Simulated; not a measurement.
# Al8Cu4Mg4, a composed functional: a self-consistent calculation at fixed positions

Program: an electronic-structure code (development build), plane waves with its own PAW datasets. The cell is a slab in vacuum. It was generated, and needn't be a real material.

## Input

Lengths are in Å, energies in eV and positions fractional. Keys for the starting density, mixing and convergence are left out.

```yaml
crystal:
  lattice:
    - [4.985903, 0.0, 0.0]
    - [1.583875, -3.637509, 0.0]
    - [0.0, 0.0, 29.68212936]
  atoms:
    - { symbol: Al, position: [0.259853, 0.425773, 0.2863676] }
    - { symbol: Al, position: [0.248115, 0.37037, 0.50952024] }
    - { symbol: Al, position: [0.687322, 0.612876, 0.39479828] }
    - { symbol: Al, position: [0.660299, 0.716642, 0.63305244] }
    - { symbol: Al, position: [0.728074, 0.667391, 0.31018382] }
    - { symbol: Al, position: [0.684693, 0.720339, 0.54199227] }
    - { symbol: Al, position: [0.282849, 0.311837, 0.43112811] }
    - { symbol: Al, position: [0.285681, 0.351698, 0.6605117] }
    - { symbol: Cu, position: [0.421656, 0.757075, 0.47382823] }
    - { symbol: Cu, position: [0.427076, 0.810645, 0.70101896] }
    - { symbol: Cu, position: [0.562048, 0.158463, 0.3465] }
    - { symbol: Cu, position: [0.560629, 0.167415, 0.58634871] }
    - { symbol: Mg, position: [0.930872, 0.04559, 0.47228827] }
    - { symbol: Mg, position: [0.841289, 0.095739, 0.71363241] }
    - { symbol: Mg, position: [0.156633, 0.91164, 0.35456396] }
    - { symbol: Mg, position: [0.125111, 0.933539, 0.59204958] }
kpoints:
  mp_grid: { grid: [4, 5, 1], shift: [0.5, 0.5, 0.0] }
magnetization:
  spin_polarized: false
scf:
  occupations: { method: fermi_dirac }
  lower_state_search: "off"
hamiltonian:
  pseudopotentials: { kind: paw }
  xc:
    exchange: { pbe: { weight: 1.0, kappa: 1.107, mu: 0.2522 } }
    correlation: pbesol
efield:
  axis: 3
  dipole_correction: true
basis:
  ecutwfc: 420
```

## Result

- Free energy: -38684.1331 eV per cell, -2417.7583 eV per atom (its zero depends on the PAW datasets)
- Energy extrapolated to zero smearing: -38684.0359 eV per cell
- Valence electrons: 140
- k-points at the start of the run: 10
- Spin: not polarised

Electrons near each atom are the smooth valence density's integral over a sphere (radii in Å: Al 1.40, Cu 1.40, Mg 1.40). The spheres may overlap, only waves up to 11 Å⁻¹ are summed, and the values aren't ionic charges.

| Atom | Electrons |
|---|---|
| Al 1 | 2.02 |
| Al 2 | 2.46 |
| Al 3 | 2.24 |
| Al 4 | 2.48 |
| Al 5 | 2.42 |
| Al 6 | 2.48 |
| Al 7 | 2.35 |
| Al 8 | 2.25 |
| Cu 9 | 19.10 |
| Cu 10 | 18.67 |
| Cu 11 | 19.07 |
| Cu 12 | 19.06 |
| Mg 13 | 9.19 |
| Mg 14 | 8.82 |
| Mg 15 | 9.08 |
| Mg 16 | 9.02 |

Long-wave Fourier components of the smooth valence density, as its integral over the cell times exp(-iG·r), in electrons:

| h k l | d, Å | Re | Im |
|---|---|---|---|
| 0 0 1 | 29.682 | -94.0 | 11.6 |
| 0 0 2 | 14.841 | 8.18 | -3.33 |
| 0 0 3 | 9.894 | 30.2 | -10.1 |
| 0 0 4 | 7.420 | -6.34 | 2.17 |
| 0 0 5 | 5.936 | -22.2 | 17.7 |
| 0 0 6 | 4.947 | 14.7 | -10.4 |
| 1 0 0 | 4.571 | -41.4 | -5.56 |
| 1 0 1 | 4.518 | 26.9 | 0.44 |
| 1 0 -1 | 4.518 | 27.5 | 10.3 |
| 1 0 2 | 4.369 | 1.27 | -1.26 |
| 1 0 -2 | 4.369 | -0.57 | -7.69 |
| 0 0 7 | 4.240 | 7.90 | -36.1 |
| 1 0 3 | 4.150 | -17.6 | 3.88 |
| 1 0 -3 | 4.150 | -10.3 | 2.06 |

This state isn't known to be the ground state.
